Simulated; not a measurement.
# BaHo2CoO5, a composed functional: a self-consistent calculation at fixed positions

Program: an electronic-structure code (development build), plane waves with its own PAW datasets. The cell is a known structure type with other elements put in, at an estimated volume. It was generated, and needn't be a real material.

## Input

Lengths are in Å, energies in eV and positions fractional. Keys for the starting density, mixing and convergence are left out.

```yaml
crystal:
  lattice:
    - [0.0, 5.784947, 0.0]
    - [3.743672, 0.0, 0.0]
    - [1.871836, 2.892473, -5.725292]
  atoms:
    - { symbol: Ba, position: [0.0, 0.0, 0.0] }
    - { symbol: Ho, position: [0.7038, 0.2038, 0.5924] }
    - { symbol: Ho, position: [0.2962, 0.7962, 0.4076] }
    - { symbol: Co, position: [0.5, 0.5, 0.0] }
    - { symbol: O, position: [0.5, 0.0, 0.0] }
    - { symbol: O, position: [0.107, 0.348, 0.304] }
    - { symbol: O, position: [0.589, 0.348, 0.304] }
    - { symbol: O, position: [0.893, 0.652, 0.696] }
    - { symbol: O, position: [0.411, 0.652, 0.696] }
kpoints:
  mp_grid: { grid: [4, 5, 3], shift: [0.5, 0.0, 0.0] }
magnetization:
  spin_polarized: false
scf:
  occupations: { method: fermi_dirac }
  lower_state_search: standard
hamiltonian:
  pseudopotentials: { kind: paw }
  xc: { exchange: r2scan, correlation: pbesol }
basis:
  ecutwfc: 500
```

## Result

- Free energy: -36651.0203 eV per cell, -4072.3356 eV per atom (its zero depends on the PAW datasets)
- Energy extrapolated to zero smearing: -36650.6253 eV per cell
- Valence electrons: 99
- k-points at the start of the run: 30
- Spin: not polarised

Electrons near each atom are the smooth valence density's integral over a sphere (radii in Å: Ba 1.40, Ho 1.40, Co 1.39, O 0.95). The spheres may overlap, only waves up to 11 Å⁻¹ are summed, and the values aren't ionic charges.

| Atom | Electrons |
|---|---|
| Ba 1 | 7.34 |
| Ho 2 | 19.01 |
| Ho 3 | 19.01 |
| Co 4 | 16.96 |
| O 5 | 5.84 |
| O 6 | 5.71 |
| O 7 | 5.71 |
| O 8 | 5.71 |
| O 9 | 5.71 |

Long-wave Fourier components of the smooth valence density, as its integral over the cell times exp(-iG·r), in electrons:

| h k l | d, Å | Re | Im |
|---|---|---|---|
| 0 0 1 | 5.725 | -9.65 | 0.00 |
| 1 0 0 | 5.163 | -24.8 | 0.00 |
| 1 0 1 | 5.163 | -24.8 | 0.00 |
| 0 1 0 | 3.558 | -7.02 | 0.00 |
| 0 1 1 | 3.558 | -6.99 | 0.00 |
| 1 0 -1 | 3.186 | 8.80 | 0.00 |
| 1 0 2 | 3.186 | 8.81 | 0.00 |
| 1 1 1 | 3.143 | -15.2 | 0.00 |
| 1 -1 0 | 3.143 | -15.2 | 0.00 |
| 2 0 1 | 2.893 | 28.4 | 0.00 |
| 0 0 2 | 2.863 | 16.4 | 0.00 |
| 1 1 0 | 2.755 | 31.5 | 0.00 |
| 1 1 2 | 2.755 | 31.5 | 0.00 |
| 1 -1 1 | 2.755 | 31.5 | 0.00 |

This state isn't known to be the ground state.
